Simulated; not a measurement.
# CePt3, a composed functional: a self-consistent calculation at fixed positions

Program: an electronic-structure code (development build), plane waves with its own PAW datasets. The cell is a known structure type with other elements put in, at an estimated volume. It was generated, and needn't be a real material.

## Input

Lengths are in Å, energies in eV and positions fractional. Keys for the starting density, mixing and convergence are left out.

```yaml
crystal:
  lattice:
    - [4.279571, 0.0, 0.0]
    - [0.0, 4.279571, 0.0]
    - [0.0, 0.0, 4.279571]
  atoms:
    - { symbol: Ce, position: [0.0, 0.0, 0.0] }
    - { symbol: Pt, position: [0.0, 0.5, 0.5] }
    - { symbol: Pt, position: [0.5, 0.0, 0.5] }
    - { symbol: Pt, position: [0.5, 0.5, 0.0] }
kpoints:
  mp_grid: { grid: [3, 3, 3], shift: [0, 0, 0] }
magnetization:
  spin_polarized: false
scf:
  occupations: { method: fermi_dirac }
hamiltonian:
  pseudopotentials: { kind: paw }
  xc: { exchange: pbesol, correlation: pbesol, exx: { coeff: 0.087 } }
basis:
  ecutwfc: 420
```

## Result

The hybrid ran on the mesh above. Its free energy and density were then corrected to a 4×4×4 mesh, by adding the change that a PBEsol run showed between the two meshes.

- Free energy: -43688.7028 eV per cell, -10922.1757 eV per atom (its zero depends on the PAW datasets)
- Valence electrons: 66
- k-points at the start of the run: 4
- Spin: not polarised

Electrons near each atom are the smooth valence density's integral over a sphere (radii in Å: Ce 1.40, Pt 1.40). The spheres may overlap, only waves up to 11 Å⁻¹ are summed, and the values aren't ionic charges.

| Atom | Electrons |
|---|---|
| Ce 1 | 9.33 |
| Pt 2 | 16.85 |
| Pt 3 | 16.85 |
| Pt 4 | 16.85 |

Long-wave Fourier components of the smooth valence density, as its integral over the cell times exp(-iG·r), in electrons:

| h k l | d, Å | Re | Im |
|---|---|---|---|
| 0 0 1 | 4.280 | -6.74 | 0.00 |
| 0 1 0 | 4.280 | -6.74 | 0.00 |
| 1 0 0 | 4.280 | -6.74 | 0.00 |
| 0 1 1 | 3.026 | -6.40 | 0.00 |
| 0 1 -1 | 3.026 | -6.40 | 0.00 |
| 1 0 1 | 3.026 | -6.40 | 0.00 |
| 1 0 -1 | 3.026 | -6.40 | 0.00 |
| 1 1 0 | 3.026 | -6.40 | 0.00 |
| 1 -1 0 | 3.026 | -6.40 | 0.00 |
| 1 1 1 | 2.471 | 29.1 | 0.00 |
| 1 1 -1 | 2.471 | 29.1 | 0.00 |
| 1 -1 1 | 2.471 | 29.1 | 0.00 |
| 1 -1 -1 | 2.471 | 29.1 | 0.00 |
| 0 0 2 | 2.140 | 23.3 | 0.00 |

This state isn't known to be the ground state.
